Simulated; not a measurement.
# Mo2S4, r2SCAN: a self-consistent calculation at fixed positions

Program: an electronic-structure code (development build), plane waves with its own PAW datasets. The cell is a known structure type with other elements put in, at an estimated volume. It was generated, and needn't be a real material.

## Input

Lengths are in Å, energies in eV and positions fractional. Keys for the starting density, mixing and convergence are left out.

```yaml
crystal:
  lattice:
    - [3.28401511, 0.0, 0.0]
    - [-1.64200805, 2.84404296, 0.0]
    - [0.0, 0.0, 11.987548]
  atoms:
    - { symbol: Mo, position: [0.0, 0.0, 0.25] }
    - { symbol: Mo, position: [0.0, 0.0, 0.75] }
    - { symbol: S, position: [0.33333, 0.66667, 0.1212] }
    - { symbol: S, position: [0.66666, 0.33333, 0.6212] }
    - { symbol: S, position: [0.33333, 0.66667, 0.3788] }
    - { symbol: S, position: [0.66667, 0.33334, 0.8788] }
kpoints:
  mp_grid: { grid: [6, 6, 2], shift: [0.0, 0.0, 0.0] }
magnetization:
  spin_polarized: false
scf:
  occupations: { method: gaussian, width: 0.0236 }
  lower_state_search: "off"
hamiltonian:
  pseudopotentials: { kind: paw }
  xc: r2scan
basis:
  ecutwfc: 500
```

## Result

- Free energy: -13564.0533 eV per cell, -2260.6755 eV per atom (its zero depends on the PAW datasets)
- Energy extrapolated to zero smearing: -13564.0533 eV per cell
- Valence electrons: 52
- k-points at the start of the run: 14
- Spin: not polarised

Electrons near each atom are the smooth valence density's integral over a sphere (radii in Å: Mo 1.40, S 1.32). The spheres may overlap, only waves up to 11 Å⁻¹ are summed, and the values aren't ionic charges.

| Atom | Electrons |
|---|---|
| Mo 1 | 12.73 |
| Mo 2 | 12.73 |
| S 3 | 5.42 |
| S 4 | 5.42 |
| S 5 | 5.42 |
| S 6 | 5.42 |

Long-wave Fourier components of the smooth valence density, as its integral over the cell times exp(-iG·r), in electrons:

| h k l | d, Å | Re | Im |
|---|---|---|---|
| 0 0 2 | 5.994 | -22.5 | 0.00 |
| 0 0 4 | 2.997 | 5.02 | 0.00 |
| 1 -1 0 | 2.844 | 9.75 | 0.00 |
| 0 1 0 | 2.844 | 9.75 | 0.00 |
| 1 0 0 | 2.844 | 9.75 | 0.00 |
| 0 1 1 | 2.767 | 5.40 | 0.00 |
| 0 1 -1 | 2.767 | -5.40 | 0.00 |
| 1 0 1 | 2.767 | -5.40 | 0.00 |
| 1 0 -1 | 2.767 | 5.40 | 0.00 |
| 1 -1 1 | 2.767 | 5.40 | 0.00 |
| 1 -1 -1 | 2.767 | -5.40 | 0.00 |
| 0 1 2 | 2.570 | -12.9 | 0.00 |
| 0 1 -2 | 2.570 | -12.9 | 0.00 |
| 1 0 2 | 2.570 | -12.9 | 0.00 |

This state isn't known to be the ground state.
